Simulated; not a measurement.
# Eu10Sb6, PBE: a self-consistent calculation at fixed positions

Program: an electronic-structure code (development build), plane waves with its own PAW datasets. The cell is strained, with displaced atoms. It was generated, and needn't be a real material.

## Input

Lengths are in Å, energies in eV and positions fractional. Keys for the starting density, mixing and convergence are left out.

```yaml
crystal:
  lattice:
    - [9.599572, 0.040663, 0.083906]
    - [-4.764571, 8.32788, -0.034233]
    - [0.064254, 0.006826, 7.381286]
  atoms:
    - { symbol: Eu, position: [0.25702, 0.006845, 0.271355], spin: 7.0 }
    - { symbol: Eu, position: [0.257932, 0.24687, 0.746422], spin: 7.0 }
    - { symbol: Eu, position: [0.000997, 0.23061, 0.252445], spin: 7.0 }
    - { symbol: Eu, position: [0.740422, 0.997601, 0.760743], spin: 7.0 }
    - { symbol: Eu, position: [0.748878, 0.728743, 0.234896], spin: 7.0 }
    - { symbol: Eu, position: [0.99707, 0.759934, 0.754024], spin: 7.0 }
    - { symbol: Eu, position: [0.318197, 0.664492, 0.035642], spin: 7.0 }
    - { symbol: Eu, position: [0.657784, 0.329197, 0.47389], spin: 7.0 }
    - { symbol: Eu, position: [0.694035, 0.341105, 0.97644], spin: 7.0 }
    - { symbol: Eu, position: [0.348191, 0.668631, 0.51042], spin: 7.0 }
    - { symbol: Sb, position: [0.617909, 0.980643, 0.226331] }
    - { symbol: Sb, position: [0.619033, 0.615841, 0.749395] }
    - { symbol: Sb, position: [0.984999, 0.62186, 0.234334] }
    - { symbol: Sb, position: [0.361557, 0.980057, 0.738579] }
    - { symbol: Sb, position: [0.383806, 0.367383, 0.228494] }
    - { symbol: Sb, position: [0.989281, 0.368024, 0.727178] }
kpoints:
  mp_grid: { grid: [2, 2, 3], shift: [0.5, 0.5, 0.5] }
magnetization:
  spin_polarized: true
scf:
  occupations: { method: methfessel_paxton, width: 0.2812 }
hamiltonian:
  pseudopotentials: { kind: paw }
  xc: pbe
basis:
  ecutwfc: 420
```

## Result

- Free energy: -126586.3426 eV per cell, -7911.6464 eV per atom (its zero depends on the PAW datasets)
- Energy extrapolated to zero smearing: -126586.5114 eV per cell
- Valence electrons: 260
- k-points at the start of the run: 6
- Spin: collinear

Electrons near each atom are the smooth valence density's integral over a sphere (radii in Å: Eu 1.40, Sb 1.40). The spheres may overlap, only waves up to 11 Å⁻¹ are summed, and the values aren't ionic charges. The spin moments are the program's own, from other spheres that don't overlap.

| Atom | Electrons | Spin moment, μB |
|---|---|---|
| Eu 1 | 14.77 | 6.87 |
| Eu 2 | 14.76 | 6.89 |
| Eu 3 | 14.76 | 6.94 |
| Eu 4 | 14.76 | 6.88 |
| Eu 5 | 14.80 | 6.80 |
| Eu 6 | 14.78 | 6.87 |
| Eu 7 | 14.77 | 6.92 |
| Eu 8 | 14.77 | 6.94 |
| Eu 9 | 14.78 | 6.90 |
| Eu 10 | 14.77 | 6.93 |
| Sb 11 | 13.15 | -0.10 |
| Sb 12 | 13.15 | -0.10 |
| Sb 13 | 13.19 | -0.09 |
| Sb 14 | 13.17 | -0.09 |
| Sb 15 | 13.17 | -0.10 |
| Sb 16 | 13.14 | -0.09 |

Long-wave Fourier components of the smooth valence density, as its integral over the cell times exp(-iG·r), in electrons:

| h k l | d, Å | Re | Im |
|---|---|---|---|
| 1 0 0 | 8.352 | -12.8 | 2.18 |
| 0 1 0 | 8.348 | -10.8 | 1.49 |
| 1 -1 0 | 8.291 | -9.46 | -3.92 |
| 0 0 1 | 7.380 | 2.16 | -2.28 |
| 1 0 1 | 5.575 | 1.89 | 7.29 |
| 1 -1 1 | 5.552 | -1.62 | -0.27 |
| 0 1 1 | 5.534 | -1.02 | 5.57 |
| 0 1 -1 | 5.525 | -2.95 | 1.13 |
| 1 0 -1 | 5.487 | 3.58 | 4.04 |
| 1 -1 -1 | 5.474 | -0.41 | 3.22 |
| 1 1 0 | 4.832 | -6.26 | -8.16 |
| 2 -1 0 | 4.799 | -7.15 | -4.34 |
| 1 -2 0 | 4.797 | -8.98 | 5.73 |
| 2 0 0 | 4.176 | -27.3 | 6.13 |

This state isn't known to be the ground state.
